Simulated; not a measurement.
# PbCo2, r2SCANh: a self-consistent calculation at fixed positions

Program: an electronic-structure code (development build), plane waves with its own PAW datasets. The cell is a known structure type with other elements put in, then strained and with its atoms displaced. It was generated, and needn't be a real material.

## Input

Lengths are in Å, energies in eV and positions fractional. Keys for the starting density, mixing and convergence are left out.

```yaml
crystal:
  lattice:
    - [-0.028756, 3.159074, 3.273697]
    - [3.141455, -0.093381, 3.338322]
    - [3.008739, 3.090983, 0.039335]
  atoms:
    - { symbol: Pb, position: [0.961524, 0.019892, 0.021903] }
    - { symbol: Co, position: [0.251123, 0.234284, 0.256487], spin: 3.0 }
    - { symbol: Co, position: [0.718945, 0.746311, 0.76324], spin: 3.0 }
kpoints:
  mp_grid: { grid: [3, 3, 3], shift: [0, 0, 0] }
magnetization:
  spin_polarized: true
scf:
  occupations: { method: fermi_dirac }
hamiltonian:
  pseudopotentials: { kind: paw }
  xc: r2scanh
basis:
  ecutwfc: 500
```

## Result

The hybrid ran on the mesh above. Its free energy and density were then corrected to a 5×5×5 mesh, by adding the change that an r2SCAN run showed between the two meshes.

- Free energy: -22178.4209 eV per cell, -7392.8070 eV per atom (its zero depends on the PAW datasets)
- Valence electrons: 48
- k-points at the start of the run: 14
- Spin: collinear
- Total spin moment of the cell: about 4.1 μB

Electrons near each atom are the smooth valence density's integral over a sphere (radii in Å: Pb 1.40, Co 1.39). The spheres may overlap, only waves up to 11 Å⁻¹ are summed, and the values aren't ionic charges. The spin moments are the program's own, from other spheres that don't overlap.

| Atom | Electrons | Spin moment, μB |
|---|---|---|
| Pb 1 | 12.27 | -0.05 |
| Co 2 | 16.15 | 1.99 |
| Co 3 | 16.13 | 2.00 |

Long-wave Fourier components of the smooth valence density, as its integral over the cell times exp(-iG·r), in electrons:

| h k l | d, Å | Re | Im |
|---|---|---|---|
| 0 1 0 | 3.785 | 10.2 | -1.08 |
| 1 0 0 | 3.686 | 5.93 | 1.89 |
| 1 1 1 | 3.635 | 10.1 | -0.08 |
| 0 0 1 | 3.575 | 9.31 | -1.24 |
| 1 1 0 | 3.285 | -17.7 | -3.08 |
| 1 0 1 | 3.168 | -17.8 | 0.01 |
| 0 1 1 | 3.085 | -17.9 | -2.00 |
| 0 1 -1 | 2.288 | 26.5 | 2.69 |
| 1 2 1 | 2.286 | 26.3 | 2.51 |
| 2 1 1 | 2.273 | 25.8 | 5.06 |
| 1 -1 0 | 2.269 | 25.8 | 2.55 |
| 1 0 -1 | 2.213 | 25.1 | 5.07 |
| 1 1 2 | 2.156 | 25.2 | -0.13 |
| 1 2 0 | 1.995 | 4.62 | 0.07 |

This state isn't known to be the ground state.
